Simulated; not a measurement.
# Pb4O4H4I4, a composed functional: a self-consistent calculation at fixed positions

Program: an electronic-structure code (development build), plane waves with its own PAW datasets. The cell is a known structure type with other elements put in, at an estimated volume, with no exact symmetry. It was generated, and needn't be a real material.

## Input

Lengths are in Å, energies in eV and positions fractional. Keys for the starting density, mixing and convergence are left out.

```yaml
crystal:
  lattice:
    - [7.82801134, -0.02396747, 0.00834041]
    - [-0.01289843, 4.04453922, 0.111482]
    - [0.01116276, 0.27726541, 10.31261412]
  atoms:
    - { symbol: Pb, position: [0.822562, 0.249701, 0.580258] }
    - { symbol: Pb, position: [0.681127, 0.759394, 0.078825] }
    - { symbol: Pb, position: [0.318987, 0.24233, 0.916384] }
    - { symbol: Pb, position: [0.182393, 0.754799, 0.418577] }
    - { symbol: O, position: [0.882669, 0.753474, 0.475237] }
    - { symbol: O, position: [0.619295, 0.250068, 0.97548] }
    - { symbol: O, position: [0.380575, 0.751693, 0.025468] }
    - { symbol: O, position: [0.120395, 0.24058, 0.5271] }
    - { symbol: H, position: [0.763705, 0.752987, 0.410567] }
    - { symbol: H, position: [0.742734, 0.250599, 0.911209] }
    - { symbol: H, position: [0.256849, 0.75742, 0.091651] }
    - { symbol: H, position: [0.237406, 0.245024, 0.587118] }
    - { symbol: I, position: [0.548216, 0.25272, 0.320896] }
    - { symbol: I, position: [0.947949, 0.745622, 0.821035] }
    - { symbol: I, position: [0.045491, 0.247372, 0.180026] }
    - { symbol: I, position: [0.452446, 0.75086, 0.67855] }
kpoints:
  mp_grid: { grid: [3, 5, 2], shift: [0.0, 0.5, 0.0] }
magnetization:
  spin_polarized: false
scf:
  occupations: { method: fermi_dirac }
  lower_state_search: "off"
hamiltonian:
  pseudopotentials: { kind: paw }
  xc: { exchange: rpbe, correlation: pbe }
basis:
  ecutwfc: 420
```

## Result

- Free energy: -80117.2881 eV per cell, -5007.3305 eV per atom (its zero depends on the PAW datasets)
- Energy extrapolated to zero smearing: -80117.2881 eV per cell
- Valence electrons: 152
- k-points at the start of the run: 16
- Spin: not polarised

Electrons near each atom are the smooth valence density's integral over a sphere (radii in Å: Pb 1.40, O 0.95, H 0.66, I 1.40). The spheres may overlap, only waves up to 11 Å⁻¹ are summed, and the values aren't ionic charges.

| Atom | Electrons |
|---|---|
| Pb 1 | 11.90 |
| Pb 2 | 11.91 |
| Pb 3 | 11.89 |
| Pb 4 | 11.89 |
| O 5 | 5.71 |
| O 6 | 5.70 |
| O 7 | 5.68 |
| O 8 | 5.73 |
| H 9 | 0.71 |
| H 10 | 0.68 |
| H 11 | 0.66 |
| H 12 | 0.77 |
| I 13 | 15.13 |
| I 14 | 15.14 |
| I 15 | 15.13 |
| I 16 | 15.14 |

Long-wave Fourier components of the smooth valence density, as its integral over the cell times exp(-iG·r), in electrons:

| h k l | d, Å | Re | Im |
|---|---|---|---|
| 0 0 1 | 10.301 | -0.15 | 0.21 |
| 1 0 0 | 7.828 | 0.18 | 0.43 |
| 1 0 1 | 6.240 | -9.37 | 0.47 |
| 1 0 -1 | 6.225 | -9.26 | 0.74 |
| 0 0 2 | 5.151 | 9.56 | 0.25 |
| 1 0 2 | 4.307 | 11.6 | -0.19 |
| 1 0 -2 | 4.298 | -11.6 | 0.48 |
| 0 1 0 | 4.040 | 1.55 | 0.00 |
| 2 0 0 | 3.914 | 15.3 | 1.11 |
| 0 1 1 | 3.833 | -21.2 | -0.20 |
| 0 1 -1 | 3.693 | 21.1 | 0.55 |
| 2 0 1 | 3.662 | -34.6 | -0.45 |
| 2 0 -1 | 3.656 | 33.8 | 0.39 |
| 1 -1 0 | 3.599 | 0.14 | -0.25 |

This state isn't known to be the ground state.
